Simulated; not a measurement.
# Se2Nd2, PBE: a self-consistent calculation at fixed positions

Program: an electronic-structure code (development build), plane waves with its own PAW datasets. The cell matches entry 1539309 of the Crystallography Open Database, at 1.004 times its volume per atom.

## Input

Lengths are in Å, energies in eV and positions fractional. Keys for the starting density, mixing and convergence are left out.

```yaml
crystal:
  lattice:
    - [0.0, 5.91761685, 5.91761685]
    - [2.95880843, 0.0, 2.95880843]
    - [2.95880843, 2.95880843, 0.0]
  atoms:
    - { symbol: Se, position: [0.25, 0.5, 0.5] }
    - { symbol: Se, position: [0.75, 0.5, 0.5] }
    - { symbol: Nd, position: [0.0, 0.0, 0.0], spin: 3, spin_axis: [0.70711, 0.70711, 0.0] }
    - { symbol: Nd, position: [0.5, 0.0, 0.0], spin: 3, spin_axis: [0.70711, 0.70711, 0.0] }
kpoints:
  mp_grid: { grid: [3, 5, 5], shift: [0.0, 0.5, 0.5] }
magnetization:
  noncollinear: true
  spin_orbit: false
scf:
  occupations: { method: fermi_dirac }
hamiltonian:
  pseudopotentials: { kind: paw }
  xc: pbe
basis:
  ecutwfc: 420
```

## Result

- Free energy: -25608.1083 eV per cell, -6402.0271 eV per atom (its zero depends on the PAW datasets)
- Energy extrapolated to zero smearing: -25607.9695 eV per cell
- Valence electrons: 60
- k-points at the start of the run: 24
- Spin: spinor wavefunctions
- Total spin moment of the cell: about (5.1, 5.1, 0.0) μB

Electrons near each atom are the smooth valence density's integral over a sphere (radii in Å: Se 1.40, Nd 1.40). The spheres may overlap, only waves up to 11 Å⁻¹ are summed, and the values aren't ionic charges. The spin moments are the program's own, under a smooth weight round each atom that overlaps its neighbours', so an atom can show some of a neighbour's spin and they needn't add up to the total.

| Atom | Electrons | Spin moment (x, y, z), μB |
|---|---|---|
| Se 1 | 15.25 | -0.01, -0.01, 0.00 |
| Se 2 | 15.25 | -0.01, -0.01, 0.00 |
| Nd 3 | 11.58 | 2.25, 2.25, 0.00 |
| Nd 4 | 11.58 | 2.25, 2.25, 0.00 |

Long-wave Fourier components of the smooth valence density, as its integral over the cell times exp(-iG·r), in electrons:

| h k l | d, Å | Re | Im |
|---|---|---|---|
| 0 0 1 | 3.417 | -8.31 | 0.00 |
| 0 1 0 | 3.417 | -8.31 | 0.00 |
| 2 1 1 | 3.417 | -8.33 | 0.00 |
| 2 0 0 | 3.417 | -8.31 | 0.00 |
| 0 1 1 | 2.959 | 34.7 | 0.00 |
| 2 0 1 | 2.959 | 34.7 | 0.00 |
| 2 1 0 | 2.959 | 34.7 | 0.00 |
| 0 1 -1 | 2.092 | 23.5 | 0.00 |
| 2 1 2 | 2.092 | 23.5 | 0.00 |
| 2 2 1 | 2.092 | 23.5 | 0.00 |
| 2 0 -1 | 2.092 | 23.5 | 0.00 |
| 2 -1 0 | 2.092 | 23.5 | 0.00 |
| 4 1 1 | 2.092 | 23.5 | 0.00 |
| 2 0 2 | 1.784 | -9.01 | 0.00 |

A later search on this cell and these settings reached a state 2.2 meV per atom lower, so the state above isn't the ground state. An open f shell has many self-consistent states, and a run often ends in a higher one.
